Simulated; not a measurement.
# Na2Sn6P6, r2SCAN: a self-consistent calculation at fixed positions

Program: an electronic-structure code (development build), plane waves with its own PAW datasets. The cell is a known structure type with other elements put in, at an estimated volume. It was generated, and needn't be a real material.

## Input

Lengths are in Å, energies in eV and positions fractional. Keys for the starting density, mixing and convergence are left out.

```yaml
crystal:
  lattice:
    - [3.818619, 0.0, 0.0]
    - [0.0, 8.849479, 0.0]
    - [0.0, 0.0, 10.876055]
  atoms:
    - { symbol: Na, position: [0.0, 0.37, 0.0012] }
    - { symbol: Na, position: [0.0, 0.63, 0.5012] }
    - { symbol: Sn, position: [0.5, 0.18517, 0.41319] }
    - { symbol: Sn, position: [0.5, 0.81483, 0.91319] }
    - { symbol: Sn, position: [0.0, 0.70575, 0.22415] }
    - { symbol: Sn, position: [0.0, 0.29425, 0.72415] }
    - { symbol: Sn, position: [0.0, 0.00306, 0.14629] }
    - { symbol: Sn, position: [0.0, 0.99694, 0.64629] }
    - { symbol: P, position: [0.0, 0.2346, 0.277] }
    - { symbol: P, position: [0.0, 0.7654, 0.777] }
    - { symbol: P, position: [0.5, 0.0677, 0.0064] }
    - { symbol: P, position: [0.5, 0.9323, 0.5064] }
    - { symbol: P, position: [0.5, 0.6288, 0.0782] }
    - { symbol: P, position: [0.5, 0.3712, 0.5782] }
kpoints:
  mp_grid: { grid: [5, 2, 2], shift: [0.5, 0.5, 0.5] }
magnetization:
  spin_polarized: false
scf:
  occupations: { method: cold, width: 0.0504 }
  lower_state_search: "off"
hamiltonian:
  pseudopotentials: { kind: paw }
  xc: r2scan
basis:
  ecutwfc: 500
```

## Result

- Free energy: -43766.4909 eV per cell, -3126.1779 eV per atom (its zero depends on the PAW datasets)
- Energy extrapolated to zero smearing: -43766.4909 eV per cell
- Valence electrons: 132
- k-points at the start of the run: 3
- Spin: not polarised

Electrons near each atom are the smooth valence density's integral over a sphere (radii in Å: Na 1.40, Sn 1.40, P 1.39). The spheres may overlap, only waves up to 11 Å⁻¹ are summed, and the values aren't ionic charges.

| Atom | Electrons |
|---|---|
| Na 1 | 8.19 |
| Na 2 | 8.19 |
| Sn 3 | 12.50 |
| Sn 4 | 12.50 |
| Sn 5 | 12.30 |
| Sn 6 | 12.30 |
| Sn 7 | 12.44 |
| Sn 8 | 12.44 |
| P 9 | 4.62 |
| P 10 | 4.62 |
| P 11 | 4.61 |
| P 12 | 4.61 |
| P 13 | 4.58 |
| P 14 | 4.58 |

Long-wave Fourier components of the smooth valence density, as its integral over the cell times exp(-iG·r), in electrons:

| h k l | d, Å | Re | Im |
|---|---|---|---|
| 0 1 0 | 8.850 | 20.1 | 0.00 |
| 0 1 1 | 6.864 | 5.90 | 14.1 |
| 0 1 -1 | 6.864 | -5.90 | 14.1 |
| 0 0 2 | 5.438 | 2.96 | -13.7 |
| 0 1 2 | 4.633 | -3.66 | -7.62 |
| 0 1 -2 | 4.633 | -3.66 | 7.62 |
| 0 2 0 | 4.425 | -14.6 | 0.00 |
| 0 2 1 | 4.098 | -22.7 | 15.7 |
| 0 2 -1 | 4.098 | 22.7 | 15.7 |
| 1 0 0 | 3.819 | 28.7 | 0.00 |
| 1 1 0 | 3.506 | -4.13 | 0.00 |
| 1 -1 0 | 3.506 | -4.13 | 0.00 |
| 0 2 2 | 3.432 | 10.5 | -25.2 |
| 0 2 -2 | 3.432 | 10.5 | 25.2 |

This state isn't known to be the ground state.
